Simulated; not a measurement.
# FeSc3C4, PBEsol: a self-consistent calculation at fixed positions

Program: an electronic-structure code (development build), plane waves with its own PAW datasets. The cell matches entry 4109720 of the Crystallography Open Database, at 1.027 times its volume per atom.

## Input

Lengths are in Å, energies in eV and positions fractional. Keys for the starting density, mixing and convergence are left out.

```yaml
crystal:
  lattice:
    - [0.0, 4.420826, 0.0]
    - [3.398905, 0.0, 0.0]
    - [1.699453, 2.210413, -6.101816]
  atoms:
    - { symbol: Fe, position: [0.0, 0.5, 0.0] }
    - { symbol: Sc, position: [0.5, 0.0, 0.0] }
    - { symbol: Sc, position: [0.81111, 0.81111, 0.37778] }
    - { symbol: Sc, position: [0.18889, 0.18889, 0.62222] }
    - { symbol: C, position: [0.4598, 0.6252, 0.7496] }
    - { symbol: C, position: [0.7906, 0.6252, 0.7496] }
    - { symbol: C, position: [0.5402, 0.3748, 0.2504] }
    - { symbol: C, position: [0.2094, 0.3748, 0.2504] }
kpoints:
  mp_grid: { grid: [4, 6, 3], shift: [0.0, 0.0, 0.5] }
magnetization:
  spin_polarized: false
scf:
  occupations: { method: gaussian, width: 0.235 }
  lower_state_search: "off"
hamiltonian:
  pseudopotentials: { kind: paw }
  xc: pbesol
basis:
  ecutwfc: 420
```

## Result

- Free energy: -11773.7463 eV per cell, -1471.7183 eV per atom (its zero depends on the PAW datasets)
- Energy extrapolated to zero smearing: -11773.6996 eV per cell
- Valence electrons: 65
- k-points at the start of the run: 38
- Spin: not polarised

Electrons near each atom are the smooth valence density's integral over a sphere (radii in Å: Fe 1.40, Sc 1.40, C 1.06). The spheres may overlap, only waves up to 11 Å⁻¹ are summed, and the values aren't ionic charges.

| Atom | Electrons |
|---|---|
| Fe 1 | 16.13 |
| Sc 2 | 9.95 |
| Sc 3 | 9.83 |
| Sc 4 | 9.83 |
| C 5 | 4.05 |
| C 6 | 4.05 |
| C 7 | 4.05 |
| C 8 | 4.05 |

Long-wave Fourier components of the smooth valence density, as its integral over the cell times exp(-iG·r), in electrons:

| h k l | d, Å | Re | Im |
|---|---|---|---|
| 0 0 1 | 6.102 | 10.5 | 0.00 |
| 1 0 0 | 4.157 | 7.05 | 0.00 |
| 1 0 1 | 4.157 | 7.05 | 0.00 |
| 0 1 1 | 3.274 | -7.31 | 0.00 |
| 0 1 0 | 3.274 | -7.31 | 0.00 |
| 0 0 2 | 3.051 | 8.98 | 0.00 |
| 1 0 2 | 2.993 | -3.19 | 0.00 |
| 1 0 -1 | 2.993 | -3.19 | 0.00 |
| 1 1 1 | 2.695 | -0.70 | 0.00 |
| 1 -1 0 | 2.695 | -0.70 | 0.00 |
| 0 1 2 | 2.608 | -9.26 | 0.00 |
| 0 1 -1 | 2.608 | -9.26 | 0.00 |
| 1 1 0 | 2.465 | -22.9 | 0.00 |
| 1 1 2 | 2.465 | -22.9 | 0.00 |

This state isn't known to be the ground state.
